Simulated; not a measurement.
# P4Nd4, a composed functional: a self-consistent calculation at fixed positions

Program: an electronic-structure code (development build), plane waves with its own PAW datasets. The cell is strained, with displaced atoms. It was generated, and needn't be a real material.

## Input

Lengths are in Å, energies in eV and positions fractional. Keys for the starting density, mixing and convergence are left out.

```yaml
crystal:
  lattice:
    - [-2.854679, 5.974363, 2.914475]
    - [3.022233, -2.987446, 5.997032]
    - [2.876109, 2.966582, 0.062629]
  atoms:
    - { symbol: P, position: [0.256277, 0.369193, 0.890536] }
    - { symbol: P, position: [0.259496, 0.89551, 0.355508] }
    - { symbol: P, position: [0.741804, 0.119488, 0.611417] }
    - { symbol: P, position: [0.743938, 0.619746, 0.131912] }
    - { symbol: Nd, position: [0.002442, 0.016551, 0.985693] }
    - { symbol: Nd, position: [0.995272, 0.497285, 0.501024] }
    - { symbol: Nd, position: [0.499879, 0.750703, 0.775988] }
    - { symbol: Nd, position: [0.499732, 0.246564, 0.244929] }
kpoints:
  mp_grid: { grid: [3, 3, 5], shift: [0.0, 0.0, 0.0] }
magnetization:
  spin_polarized: false
scf:
  occupations: { method: methfessel_paxton, width: 0.0425 }
  lower_state_search: "off"
hamiltonian:
  pseudopotentials: { kind: paw }
  xc: { exchange: slater, correlation: pbe }
basis:
  ecutwfc: 420
```

## Result

- Free energy: -31148.0616 eV per cell, -3893.5077 eV per atom (its zero depends on the PAW datasets)
- Energy extrapolated to zero smearing: -31148.0605 eV per cell
- Valence electrons: 76
- k-points at the start of the run: 23
- Spin: not polarised

Electrons near each atom are the smooth valence density's integral over a sphere (radii in Å: P 1.39, Nd 1.40). The spheres may overlap, only waves up to 11 Å⁻¹ are summed, and the values aren't ionic charges.

| Atom | Electrons |
|---|---|
| P 1 | 4.40 |
| P 2 | 4.39 |
| P 3 | 4.41 |
| P 4 | 4.37 |
| Nd 5 | 11.45 |
| Nd 6 | 11.42 |
| Nd 7 | 11.46 |
| Nd 8 | 11.49 |

Long-wave Fourier components of the smooth valence density, as the integral over the cell of the density times exp(-iG·r), in electrons:

| h k l | d, Å | Re | Im |
|---|---|---|---|
| 0 1 0 | 7.228 | 0.74 | -1.98 |
| 1 0 0 | 6.730 | -0.81 | 0.15 |
| 1 -1 0 | 5.442 | 0.05 | 0.39 |
| 1 1 0 | 4.533 | -0.84 | -1.97 |
| 1 0 1 | 3.995 | -1.86 | -0.12 |
| 0 0 1 | 3.901 | 1.84 | 0.00 |
| 0 2 0 | 3.614 | 0.63 | -1.74 |
| 1 -1 1 | 3.557 | 0.07 | 2.54 |
| 0 1 1 | 3.532 | -0.34 | 0.84 |
| 1 -2 0 | 3.456 | 21.0 | 1.10 |
| 1 1 1 | 3.439 | 21.0 | -0.84 |
| 2 0 0 | 3.365 | 20.8 | 0.30 |
| 0 1 -1 | 3.341 | 20.5 | 0.05 |
| 2 0 1 | 3.105 | 1.31 | 0.42 |

This state isn't known to be the ground state. Spin polarisation was switched off, and a magnetic state may lie much lower.
